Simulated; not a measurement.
# SrBi2O6, a composed functional: a self-consistent calculation at fixed positions

Program: an electronic-structure code (development build), plane waves with its own PAW datasets. The cell matches entry 1544910 of the Crystallography Open Database, at 1.036 times its volume per atom.

## Input

Lengths are in Å, energies in eV and positions fractional. Keys for the starting density, mixing and convergence are left out.

```yaml
crystal:
  lattice:
    - [2.803232, 4.855339, 0.0]
    - [-2.803232, 4.855339, 0.0]
    - [0.0, 0.0, 5.403479]
  atoms:
    - { symbol: Sr, position: [0.0, 0.0, 0.0] }
    - { symbol: Bi, position: [0.33333, 0.33334, 0.5] }
    - { symbol: Bi, position: [0.66667, 0.66666, 0.5] }
    - { symbol: O, position: [0.6278, 0.3722, 0.2764] }
    - { symbol: O, position: [0.0, 0.6278, 0.2764] }
    - { symbol: O, position: [0.3722, 0.0, 0.2764] }
    - { symbol: O, position: [0.0, 0.3722, 0.7236] }
    - { symbol: O, position: [0.3722, 0.6278, 0.7236] }
    - { symbol: O, position: [0.6278, 0.0, 0.7236] }
kpoints:
  mp_grid: { grid: [4, 4, 4], shift: [0.0, 0.0, 0.5] }
magnetization:
  spin_polarized: false
scf:
  occupations: { method: fermi_dirac }
  lower_state_search: "off"
hamiltonian:
  pseudopotentials: { kind: paw }
  xc: { exchange: { rpbe: 0.74, b88: 0.26 }, correlation: pbe }
basis:
  ecutwfc: 420
```

## Result

- Free energy: -31803.6694 eV per cell, -3533.7410 eV per atom (its zero depends on the PAW datasets)
- Energy extrapolated to zero smearing: -31803.6692 eV per cell
- Valence electrons: 76
- k-points at the start of the run: 10
- Spin: not polarised

Electrons near each atom are the smooth valence density's integral over a sphere (radii in Å: Sr 1.40, Bi 1.40, O 0.95). The spheres may overlap, only waves up to 11 Å⁻¹ are summed, and the values aren't ionic charges.

| Atom | Electrons |
|---|---|
| Sr 1 | 8.00 |
| Bi 2 | 13.03 |
| Bi 3 | 13.03 |
| O 4 | 5.63 |
| O 5 | 5.63 |
| O 6 | 5.63 |
| O 7 | 5.63 |
| O 8 | 5.63 |
| O 9 | 5.63 |

Long-wave Fourier components of the smooth valence density, as its integral over the cell times exp(-iG·r), in electrons:

| h k l | d, Å | Re | Im |
|---|---|---|---|
| 0 0 1 | 5.404 | -21.5 | 0.00 |
| 0 1 0 | 4.855 | -8.35 | 0.00 |
| 1 0 0 | 4.855 | -8.35 | 0.00 |
| 1 1 0 | 4.855 | -8.35 | 0.00 |
| 0 1 1 | 3.611 | 15.4 | 0.00 |
| 0 1 -1 | 3.611 | 15.4 | 0.00 |
| 1 0 1 | 3.611 | 15.4 | 0.00 |
| 1 0 -1 | 3.611 | 15.4 | 0.00 |
| 1 1 1 | 3.611 | 15.4 | 0.00 |
| 1 1 -1 | 3.611 | 15.4 | 0.00 |
| 1 2 0 | 2.803 | 6.50 | 0.00 |
| 1 -1 0 | 2.803 | 6.50 | 0.00 |
| 2 1 0 | 2.803 | 6.50 | 0.00 |
| 0 0 2 | 2.702 | -5.48 | 0.00 |

This state isn't known to be the ground state.
